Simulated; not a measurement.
# S4Au8, a composed functional: a self-consistent calculation at fixed positions

Program: an electronic-structure code (development build), plane waves with its own PAW datasets. The cell is strained, with displaced atoms. It was generated, and needn't be a real material.

## Input

Lengths are in Å, energies in eV and positions fractional. Keys for the starting density, mixing and convergence are left out.

```yaml
crystal:
  lattice:
    - [5.172683, 0.007324, -5.162422]
    - [0.002268, 5.186584, -0.005056]
    - [5.174882, -0.002788, 5.164621]
  atoms:
    - { symbol: S, position: [0.990755, 0.003265, 0.004242] }
    - { symbol: S, position: [0.510085, 0.981471, 0.490012] }
    - { symbol: S, position: [0.995312, 0.50306, 0.490963] }
    - { symbol: S, position: [0.512105, 0.470115, 0.99396] }
    - { symbol: Au, position: [0.996424, 0.276835, 0.257452] }
    - { symbol: Au, position: [0.509873, 0.244945, 0.74667] }
    - { symbol: Au, position: [0.26433, 0.739067, 6.9e-05] }
    - { symbol: Au, position: [0.733802, 0.721961, 0.49287] }
    - { symbol: Au, position: [0.251695, 0.760106, 0.505221] }
    - { symbol: Au, position: [0.741278, 0.72236, 0.993703] }
    - { symbol: Au, position: [0.991932, 0.289947, 0.749941] }
    - { symbol: Au, position: [0.504048, 0.243341, 0.274381] }
kpoints:
  mp_grid: { grid: [3, 4, 3], shift: [0.5, 0.5, 0.5] }
magnetization:
  spin_polarized: false
scf:
  occupations: { method: cold, width: 0.0759 }
  lower_state_search: "off"
hamiltonian:
  pseudopotentials: { kind: paw }
  xc: { exchange: { rpw86: 0.36, slater: 0.64 }, correlation: pbe }
basis:
  ecutwfc: 420
```

## Result

- Free energy: -106992.9135 eV per cell, -8916.0761 eV per atom (its zero depends on the PAW datasets)
- Energy extrapolated to zero smearing: -106992.9135 eV per cell
- Valence electrons: 176
- k-points at the start of the run: 18
- Spin: not polarised

Electrons near each atom are the smooth valence density's integral over a sphere (radii in Å: S 1.32, Au 1.40). The spheres may overlap, only waves up to 11 Å⁻¹ are summed, and the values aren't ionic charges.

| Atom | Electrons |
|---|---|
| S 1 | 5.55 |
| S 2 | 6.30 |
| S 3 | 6.21 |
| S 4 | 6.05 |
| Au 5 | 18.09 |
| Au 6 | 18.00 |
| Au 7 | 17.82 |
| Au 8 | 18.13 |
| Au 9 | 17.95 |
| Au 10 | 18.02 |
| Au 11 | 17.92 |
| Au 12 | 18.06 |

Long-wave Fourier components of the smooth valence density, as the integral over the cell of the density times exp(-iG·r), in electrons:

| h k l | d, Å | Re | Im |
|---|---|---|---|
| 0 0 1 | 7.311 | -3.79 | 0.15 |
| 1 0 0 | 7.308 | -4.42 | 3.88 |
| 0 1 0 | 5.187 | -11.0 | -0.10 |
| 1 0 1 | 5.174 | 1.05 | -0.18 |
| 1 0 -1 | 5.163 | 1.88 | 0.58 |
| 1 1 0 | 4.234 | -3.96 | -8.01 |
| 0 1 -1 | 4.232 | -1.44 | 3.53 |
| 0 1 1 | 4.229 | -2.19 | 0.40 |
| 1 -1 0 | 4.226 | -9.56 | -2.28 |
| 1 1 1 | 3.664 | 12.9 | 1.22 |
| 1 1 -1 | 3.663 | 13.5 | -0.52 |
| 1 -1 1 | 3.661 | 14.0 | 1.04 |
| 1 -1 -1 | 3.656 | 12.8 | 4.78 |
| 0 0 2 | 3.656 | 13.7 | 7.06 |

This state isn't known to be the ground state.
